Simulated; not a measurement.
# Na6Al2P4, PBE: a self-consistent calculation at fixed positions

Program: an electronic-structure code (development build), plane waves with its own PAW datasets. The cell is strained, with displaced atoms. It was generated, and needn't be a real material.

## Input

Lengths are in Å, energies in eV and positions fractional. Keys for the starting density, mixing and convergence are left out.

```yaml
crystal:
  lattice:
    - [-0.015614, -0.017314, 6.170623]
    - [6.875808, -0.017399, -0.017402]
    - [3.428764, 6.695828, -3.112808]
  atoms:
    - { symbol: Na, position: [0.239283, 0.50073, 0.998772] }
    - { symbol: Na, position: [0.76088, 0.520521, 0.989521] }
    - { symbol: Al, position: [0.263506, 0.995977, 0.001449] }
    - { symbol: Al, position: [0.755969, 0.999149, 0.001867] }
    - { symbol: P, position: [0.099374, 0.0941, 0.202742] }
    - { symbol: P, position: [0.900592, 0.900626, 0.799242] }
    - { symbol: P, position: [0.39673, 0.300499, 0.786052] }
    - { symbol: P, position: [0.600139, 0.721255, 0.192853] }
    - { symbol: Na, position: [0.308401, 0.011189, 0.615332] }
    - { symbol: Na, position: [0.671092, 0.990521, 0.387485] }
    - { symbol: Na, position: [0.198606, 0.620109, 0.38771] }
    - { symbol: Na, position: [0.823226, 0.383621, 0.627728] }
kpoints:
  mp_grid: { grid: [3, 3, 3], shift: [0.5, 0.5, 0.0] }
magnetization:
  spin_polarized: false
scf:
  occupations: { method: methfessel_paxton, width: 0.0484 }
  lower_state_search: "off"
hamiltonian:
  pseudopotentials: { kind: paw }
  xc: pbe
basis:
  ecutwfc: 420
```

## Result

- Free energy: -13022.4057 eV per cell, -1085.2005 eV per atom (its zero depends on the PAW datasets)
- Energy extrapolated to zero smearing: -13022.4057 eV per cell
- Valence electrons: 80
- k-points at the start of the run: 14
- Spin: not polarised

Electrons near each atom are the smooth valence density's integral over a sphere (radii in Å: Na 1.40, Al 1.40, P 1.39). The spheres may overlap, only waves up to 11 Å⁻¹ are summed, and the values aren't ionic charges.

| Atom | Electrons |
|---|---|
| Na 1 | 8.31 |
| Na 2 | 8.32 |
| Al 3 | 2.21 |
| Al 4 | 2.22 |
| P 5 | 4.49 |
| P 6 | 4.50 |
| P 7 | 4.48 |
| P 8 | 4.59 |
| Na 9 | 8.26 |
| Na 10 | 8.26 |
| Na 11 | 8.25 |
| Na 12 | 8.22 |

Long-wave Fourier components of the smooth valence density, as the integral over the cell of the density times exp(-iG·r), in electrons:

| h k l | d, Å | Re | Im |
|---|---|---|---|
| 0 0 1 | 6.696 | 1.39 | 1.42 |
| 0 1 0 | 6.129 | -3.15 | 1.44 |
| 0 1 1 | 6.104 | -2.97 | -0.35 |
| 1 0 -1 | 5.616 | 2.63 | -0.08 |
| 1 0 0 | 5.592 | 0.48 | -0.93 |
| 1 -1 -1 | 4.604 | -0.64 | -0.53 |
| 1 1 0 | 4.581 | -4.38 | -0.52 |
| 1 -1 -2 | 3.795 | 6.59 | 1.65 |
| 1 1 -1 | 3.794 | -8.29 | 0.00 |
| 1 -1 0 | 3.792 | -8.31 | 0.65 |
| 1 1 1 | 3.767 | 7.47 | -0.10 |
| 0 1 -1 | 3.753 | -24.1 | 2.42 |
| 0 1 2 | 3.735 | -23.4 | 1.22 |
| 1 0 -2 | 3.626 | 0.94 | 0.23 |

This state isn't known to be the ground state.
